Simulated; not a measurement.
# V2In2, a composed functional: a self-consistent calculation at fixed positions

Program: an electronic-structure code (development build), plane waves with its own PAW datasets. The cell is a known structure type with other elements put in, then strained and with its atoms displaced. It was generated, and needn't be a real material.

## Input

Lengths are in Å, energies in eV and positions fractional. Keys for the starting density, mixing and convergence are left out.

```yaml
crystal:
  lattice:
    - [1.689122, 2.937405, 0.009468]
    - [-1.702644, 2.945212, 0.035172]
    - [-0.050275, 0.050411, 6.7083]
  atoms:
    - { symbol: V, position: [0.068746, 0.952144, 0.019451] }
    - { symbol: V, position: [0.993632, 0.051677, 0.54932] }
    - { symbol: In, position: [0.271816, 0.344172, 0.251295] }
    - { symbol: In, position: [0.608892, 0.659742, 0.775324] }
kpoints:
  mp_grid: { grid: [6, 6, 3], shift: [0.0, 0.0, 0.0] }
magnetization:
  spin_polarized: false
scf:
  occupations: { method: fermi_dirac }
  lower_state_search: "off"
hamiltonian:
  pseudopotentials: { kind: paw }
  xc: { exchange: r2scan, correlation: pbesol }
basis:
  ecutwfc: 500
```

## Result

- Free energy: -17077.4017 eV per cell, -4269.3504 eV per atom (its zero depends on the PAW datasets)
- Energy extrapolated to zero smearing: -17077.3330 eV per cell
- Valence electrons: 52
- k-points at the start of the run: 56
- Spin: not polarised

Electrons near each atom are the smooth valence density's integral over a sphere (radii in Å: V 1.40, In 1.40). The spheres may overlap, only waves up to 11 Å⁻¹ are summed, and the values aren't ionic charges.

| Atom | Electrons |
|---|---|
| V 1 | 12.58 |
| V 2 | 12.30 |
| In 3 | 11.96 |
| In 4 | 12.21 |

Long-wave Fourier components of the smooth valence density, as its integral over the cell times exp(-iG·r), in electrons:

| h k l | d, Å | Re | Im |
|---|---|---|---|
| 0 0 1 | 6.707 | 2.21 | 2.02 |
| 0 0 2 | 3.354 | -0.19 | -4.68 |
| 0 1 0 | 2.944 | 7.53 | -0.06 |
| 1 1 0 | 2.941 | 9.68 | -5.89 |
| 1 0 0 | 2.933 | 8.93 | -5.84 |
| 0 1 1 | 2.716 | -10.6 | 7.11 |
| 1 1 1 | 2.708 | 12.4 | 5.63 |
| 1 0 -1 | 2.692 | 10.4 | 0.09 |
| 1 0 1 | 2.682 | -12.7 | -5.50 |
| 1 1 -1 | 2.679 | -11.3 | -5.72 |
| 0 1 -1 | 2.675 | 10.1 | 3.97 |
| 0 0 3 | 2.236 | -0.25 | 3.45 |
| 0 1 2 | 2.235 | 14.6 | -5.57 |
| 1 1 2 | 2.228 | 16.2 | -6.08 |

This state isn't known to be the ground state.
